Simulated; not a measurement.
# Fe3VN, a composed functional: a self-consistent calculation at fixed positions

Program: an electronic-structure code (development build), plane waves with its own PAW datasets. The cell is a known structure type with other elements put in, at an estimated volume. It was generated, and needn't be a real material.

## Input

Lengths are in Å, energies in eV and positions fractional. Keys for the starting density, mixing and convergence are left out.

```yaml
crystal:
  lattice:
    - [3.775864, 0.0, 0.0]
    - [0.0, 3.775864, 0.0]
    - [0.0, 0.0, 3.775864]
  atoms:
    - { symbol: Fe, position: [0.0, 0.5, 0.5], spin: 4.0 }
    - { symbol: Fe, position: [0.5, 0.0, 0.5], spin: 4.0 }
    - { symbol: Fe, position: [0.5, 0.5, 0.0], spin: 4.0 }
    - { symbol: V, position: [0.0, 0.0, 0.0], spin: 2.0 }
    - { symbol: "N", position: [0.5, 0.5, 0.5] }
kpoints:
  mp_grid: { grid: [5, 5, 5], shift: [0, 0, 0] }
magnetization:
  spin_polarized: true
scf:
  occupations: { method: fermi_dirac }
hamiltonian:
  pseudopotentials: { kind: paw }
  xc:
    exchange: pbe
    correlation: pbe
    exx: { coeff: 0.205, omega: 0.139 }
basis:
  ecutwfc: 420
```

## Result

- Free energy: -16732.7413 eV per cell, -3346.5483 eV per atom (its zero depends on the PAW datasets)
- Energy extrapolated to zero smearing: -16732.7220 eV per cell
- Valence electrons: 66
- k-points at the start of the run: 10
- Spin: collinear
- Total spin moment of the cell: about 4.6 μB

Electrons near each atom are the smooth valence density's integral over a sphere (radii in Å: Fe 1.40, V 1.40, N 1.02). The spheres may overlap, only waves up to 11 Å⁻¹ are summed, and the values aren't ionic charges. The spin moments are the program's own, from other spheres that don't overlap.

| Atom | Electrons | Spin moment, μB |
|---|---|---|
| Fe 1 | 16.44 | 2.53 |
| Fe 2 | 16.44 | 2.50 |
| Fe 3 | 16.44 | 2.50 |
| V 4 | 12.29 | -2.62 |
| N 5 | 5.36 | -0.01 |

Long-wave Fourier components of the smooth valence density, as its integral over the cell times exp(-iG·r), in electrons:

| h k l | d, Å | Re | Im |
|---|---|---|---|
| 0 0 1 | 3.776 | -6.93 | 0.00 |
| 0 1 0 | 3.776 | -6.93 | 0.00 |
| 1 0 0 | 3.776 | -6.96 | 0.00 |
| 1 0 1 | 2.670 | -0.02 | 0.00 |
| 1 0 -1 | 2.670 | -0.02 | 0.00 |
| 1 1 0 | 2.670 | -0.02 | 0.00 |
| 1 -1 0 | 2.670 | -0.02 | 0.00 |
| 1 1 1 | 2.180 | 31.1 | 0.00 |
| 1 1 -1 | 2.180 | 31.1 | 0.00 |
| 1 -1 1 | 2.180 | 31.1 | 0.00 |
| 1 -1 -1 | 2.180 | 31.1 | 0.00 |
| 0 0 2 | 1.888 | 30.9 | 0.00 |
| 0 2 0 | 1.888 | 30.9 | 0.00 |
| 2 0 0 | 1.888 | 30.9 | 0.00 |

This state isn't known to be the ground state.
